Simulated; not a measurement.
# WCa, PBE: a self-consistent calculation at fixed positions

Program: an electronic-structure code (development build), plane waves with its own PAW datasets. The system is an isolated atom, molecule or cluster in a periodic box.

## Input

Lengths are in Å, energies in eV and positions fractional. Keys for the starting density, mixing and convergence are left out.

```yaml
crystal:
  lattice:
    - [8.156573, 0.0, 0.0]
    - [0.0, 7.975408, 0.0]
    - [0.0, 0.0, 10.047879]
  atoms:
    - { symbol: W, position: [0.803368, 0.948728, 0.897413] }
    - { symbol: Ca, position: [0.107073, 0.794423, 0.978008] }
kpoints:
  mp_grid: { grid: [1, 1, 1], shift: [0.0, 0.0, 0.0] }
magnetization:
  spin_polarized: false
scf:
  occupations: { method: fermi_dirac }
  lower_state_search: "off"
hamiltonian:
  pseudopotentials: { kind: paw }
  xc: pbe
basis:
  ecutwfc: 420
```

## Result

- Free energy: -12190.7963 eV per cell, -6095.3981 eV per atom (its zero depends on the PAW datasets)
- Energy extrapolated to zero smearing: -12190.4952 eV per cell
- Valence electrons: 24
- k-points at the start of the run: 1
- Spin: not polarised

Electrons near each atom are the smooth valence density's integral over a sphere (radii in Å: W 1.40, Ca 1.40). The spheres may overlap, only waves up to 11 Å⁻¹ are summed, and the values aren't ionic charges.

| Atom | Electrons |
|---|---|
| W 1 | 11.99 |
| Ca 2 | 8.43 |

Long-wave Fourier components of the smooth valence density, as its integral over the cell times exp(-iG·r), in electrons:

| h k l | d, Å | Re | Im |
|---|---|---|---|
| 0 0 1 | 10.048 | 19.6 | 9.25 |
| 1 0 0 | 8.157 | 11.2 | 6.85 |
| 0 1 0 | 7.975 | 14.6 | 12.4 |
| 1 0 1 | 6.333 | 3.62 | 7.49 |
| 1 0 -1 | 6.333 | 15.7 | 0.69 |
| 0 1 1 | 6.247 | 7.93 | 18.0 |
| 0 1 -1 | 6.247 | 14.7 | 3.76 |
| 1 1 0 | 5.702 | 6.70 | 16.2 |
| 1 -1 0 | 5.702 | 4.45 | 1.66 |
| 0 0 2 | 5.024 | 10.5 | 12.6 |
| 1 1 1 | 4.959 | -0.79 | 14.0 |
| 1 1 -1 | 4.959 | 13.4 | 12.1 |
| 1 -1 1 | 4.959 | -1.22 | 3.56 |
| 1 -1 -1 | 4.959 | 6.72 | -3.85 |

This state isn't known to be the ground state.
